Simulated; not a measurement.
# O6ErLaBa2, PBE: a self-consistent calculation at fixed positions

Program: an electronic-structure code (development build), plane waves with its own PAW datasets. The cell is a known structure type with other elements put in, at an estimated volume. It was generated, and needn't be a real material.

## Input

Lengths are in Å, energies in eV and positions fractional. Keys for the starting density, mixing and convergence are left out.

```yaml
crystal:
  lattice:
    - [3.107085, 3.106626, 4.388033]
    - [3.107085, -3.106626, 4.388033]
    - [3.160391, 3.106626, -4.388033]
  atoms:
    - { symbol: O, position: [0.28, 0.582, 0.302] }
    - { symbol: O, position: [0.72, 0.418, 0.698] }
    - { symbol: Er, position: [0.5, 0.5, 0.0] }
    - { symbol: La, position: [0.0, 0.5, 0.5] }
    - { symbol: Ba, position: [0.7516, 0.9953, 0.2437] }
    - { symbol: Ba, position: [0.2484, 0.0047, 0.7563] }
    - { symbol: O, position: [0.271, 0.963, 0.192] }
    - { symbol: O, position: [0.229, 0.537, 0.808] }
    - { symbol: O, position: [0.729, 0.037, 0.808] }
    - { symbol: O, position: [0.771, 0.463, 0.192] }
kpoints:
  mp_grid: { grid: [4, 4, 4], shift: [0.0, 0.0, 0.5] }
magnetization:
  spin_polarized: false
scf:
  occupations: { method: fermi_dirac }
  lower_state_search: "off"
hamiltonian:
  pseudopotentials: { kind: paw }
  xc: pbe
basis:
  ecutwfc: 420
```

## Result

- Free energy: -33650.4534 eV per cell, -3365.0453 eV per atom (its zero depends on the PAW datasets)
- Energy extrapolated to zero smearing: -33650.2279 eV per cell
- Valence electrons: 89
- k-points at the start of the run: 20
- Spin: not polarised

Electrons near each atom are the smooth valence density's integral over a sphere (radii in Å: O 0.95, Er 1.40, La 1.40, Ba 1.40). The spheres may overlap, only waves up to 11 Å⁻¹ are summed, and the values aren't ionic charges.

| Atom | Electrons |
|---|---|
| O 1 | 5.63 |
| O 2 | 5.63 |
| Er 3 | 20.99 |
| La 4 | 8.32 |
| Ba 5 | 7.35 |
| Ba 6 | 7.35 |
| O 7 | 5.62 |
| O 8 | 5.62 |
| O 9 | 5.62 |
| O 10 | 5.62 |

Long-wave Fourier components of the smooth valence density, as its integral over the cell times exp(-iG·r), in electrons:

| h k l | d, Å | Re | Im |
|---|---|---|---|
| 0 0 1 | 5.115 | 16.0 | 0.00 |
| 1 1 0 | 5.086 | 20.3 | 0.00 |
| 0 1 -1 | 5.071 | -13.0 | 0.00 |
| 1 0 0 | 5.071 | -13.0 | 0.00 |
| 0 1 0 | 4.412 | -22.0 | 0.00 |
| 1 0 1 | 4.412 | -22.0 | 0.00 |
| 1 1 -1 | 4.388 | 23.4 | 0.00 |
| 1 1 1 | 3.134 | 14.6 | 0.00 |
| 1 0 -1 | 3.118 | -17.2 | 0.00 |
| 0 1 -2 | 3.118 | -17.2 | 0.00 |
| 1 -1 1 | 3.107 | 17.1 | 0.00 |
| 1 2 -1 | 3.105 | -20.5 | 0.00 |
| 2 1 0 | 3.105 | -20.5 | 0.00 |
| 0 1 1 | 2.670 | -3.39 | 0.00 |

This state isn't known to be the ground state.
